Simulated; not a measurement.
# C3Pd2Al6, a composed functional: a self-consistent calculation at fixed positions

Program: an electronic-structure code (development build), plane waves with its own PAW datasets. The cell is a known structure type with other elements put in, at an estimated volume. It was generated, and needn't be a real material.

## Input

Lengths are in Å, energies in eV and positions fractional. Keys for the starting density, mixing and convergence are left out.

```yaml
crystal:
  lattice:
    - [1.67899795, 2.90810868, 0.0]
    - [-1.67899795, 2.90810868, 0.0]
    - [0.0, -1.93873611, 13.79521045]
  atoms:
    - { symbol: C, position: [0.8641, 0.8641, 0.5923] }
    - { symbol: Pd, position: [0.2597, 0.2597, 0.7791] }
    - { symbol: Al, position: [0.9137, 0.9137, 0.7411] }
    - { symbol: Pd, position: [0.7406, 0.7406, 0.2218] }
    - { symbol: Al, position: [0.3092, 0.3092, 0.9276] }
    - { symbol: Al, position: [0.8069, 0.8069, 0.4207] }
    - { symbol: Al, position: [0.085, 0.085, 0.255] }
    - { symbol: C, position: [0.0, 0.0, 0.0] }
    - { symbol: Al, position: [0.1911, 0.1911, 0.5733] }
    - { symbol: C, position: [0.1351, 0.1351, 0.4053] }
    - { symbol: Al, position: [0.691, 0.691, 0.073] }
kpoints:
  mp_grid: { grid: [6, 6, 2], shift: [0.5, 0.5, 0.0] }
magnetization:
  spin_polarized: false
scf:
  occupations: { method: fermi_dirac, width: 0.0949 }
  lower_state_search: "off"
hamiltonian:
  pseudopotentials: { kind: paw }
  xc:
    exchange: { pbe: { weight: 1.0, kappa: 0.993, mu: 0.199 } }
    correlation: pbesol
basis:
  ecutwfc: 420
```

## Result

- Free energy: -17905.3675 eV per cell, -1627.7607 eV per atom (its zero depends on the PAW datasets)
- Energy extrapolated to zero smearing: -17905.3471 eV per cell
- Valence electrons: 66
- k-points at the start of the run: 24
- Spin: not polarised

Electrons near each atom are the smooth valence density's integral over a sphere (radii in Å: C 1.06, Pd 1.40, Al 1.40). The spheres may overlap, only waves up to 11 Å⁻¹ are summed, and the values aren't ionic charges.

| Atom | Electrons |
|---|---|
| C 1 | 4.01 |
| Pd 2 | 18.36 |
| Al 3 | 4.55 |
| Pd 4 | 18.40 |
| Al 5 | 2.94 |
| Al 6 | 2.97 |
| Al 7 | 4.72 |
| C 8 | 3.83 |
| Al 9 | 2.95 |
| C 10 | 4.02 |
| Al 11 | 2.93 |

Long-wave Fourier components of the smooth valence density, as its integral over the cell times exp(-iG·r), in electrons:

| h k l | d, Å | Re | Im |
|---|---|---|---|
| 0 0 1 | 13.795 | 3.47 | -0.17 |
| 0 0 2 | 6.898 | -23.5 | 0.19 |
| 0 0 3 | 4.598 | -10.2 | 0.15 |
| 0 0 4 | 3.449 | 18.7 | -0.30 |
| 1 1 -1 | 2.901 | 5.02 | -0.02 |
| 0 1 0 | 2.901 | 5.03 | 0.02 |
| 1 0 0 | 2.901 | 5.03 | 0.02 |
| 0 1 -1 | 2.880 | -21.4 | -0.03 |
| 1 1 0 | 2.880 | -21.5 | 0.04 |
| 1 0 -1 | 2.880 | -21.4 | -0.03 |
| 0 1 1 | 2.800 | 18.9 | -0.13 |
| 1 1 -2 | 2.800 | 19.0 | 0.13 |
| 1 0 1 | 2.800 | 18.9 | -0.13 |
| 0 0 5 | 2.759 | 24.0 | -0.02 |

This state isn't known to be the ground state.
